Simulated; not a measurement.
# NaFeO2, r2SCAN: a self-consistent calculation at fixed positions

Program: an electronic-structure code (development build), plane waves with its own PAW datasets. The cell matches entry 1010644 of the Crystallography Open Database, at 1.047 times its volume per atom.

## Input

Lengths are in Å, energies in eV and positions fractional. Keys for the starting density, mixing and convergence are left out.

```yaml
crystal:
  lattice:
    - [5.6765518, 0.0, 0.0]
    - [4.84883134, 2.951614, 0.0]
    - [4.84883134, 1.35975249, 2.61975404]
  atoms:
    - { symbol: Na, position: [0.0, 0.0, 0.0] }
    - { symbol: Fe, position: [0.5, 0.5, 0.5] }
    - { symbol: O, position: [0.222, 0.222, 0.222] }
    - { symbol: O, position: [0.778, 0.778, 0.778] }
kpoints:
  mp_grid: { grid: [7, 7, 7], shift: [0.0, 0.0, 0.0] }
magnetization:
  spin_polarized: false
scf:
  occupations: { method: fermi_dirac, width: 0.0415 }
  lower_state_search: "off"
hamiltonian:
  pseudopotentials: { kind: paw }
  xc: r2scan
basis:
  ecutwfc: 500
```

## Result

- Free energy: -7111.9016 eV per cell, -1777.9754 eV per atom (its zero depends on the PAW datasets)
- Energy extrapolated to zero smearing: -7111.8867 eV per cell
- Valence electrons: 37
- k-points at the start of the run: 44
- Spin: not polarised

Electrons near each atom are the smooth valence density's integral over a sphere (radii in Å: Na 1.40, Fe 1.40, O 0.95). The spheres may overlap, only waves up to 11 Å⁻¹ are summed, and the values aren't ionic charges.

| Atom | Electrons |
|---|---|
| Na 1 | 8.33 |
| Fe 2 | 16.37 |
| O 3 | 5.69 |
| O 4 | 5.69 |

Long-wave Fourier components of the smooth valence density, as its integral over the cell times exp(-iG·r), in electrons:

| h k l | d, Å | Re | Im |
|---|---|---|---|
| 1 1 1 | 5.394 | -11.8 | 0.00 |
| 2 2 2 | 2.697 | 12.7 | 0.00 |
| 0 0 1 | 2.620 | -2.74 | 0.00 |
| 0 1 0 | 2.620 | -2.74 | 0.00 |
| 1 0 0 | 2.620 | -2.74 | 0.00 |
| 1 0 1 | 2.522 | 8.94 | 0.00 |
| 1 1 0 | 2.522 | 8.94 | 0.00 |
| 0 1 1 | 2.522 | 8.94 | 0.00 |
| 1 1 2 | 2.220 | 20.2 | 0.00 |
| 2 1 1 | 2.220 | 20.2 | 0.00 |
| 1 2 1 | 2.220 | 20.2 | 0.00 |
| 2 1 2 | 2.053 | 1.57 | 0.00 |
| 1 2 2 | 2.053 | 1.57 | 0.00 |
| 2 2 1 | 2.053 | 1.57 | 0.00 |

This state isn't known to be the ground state.
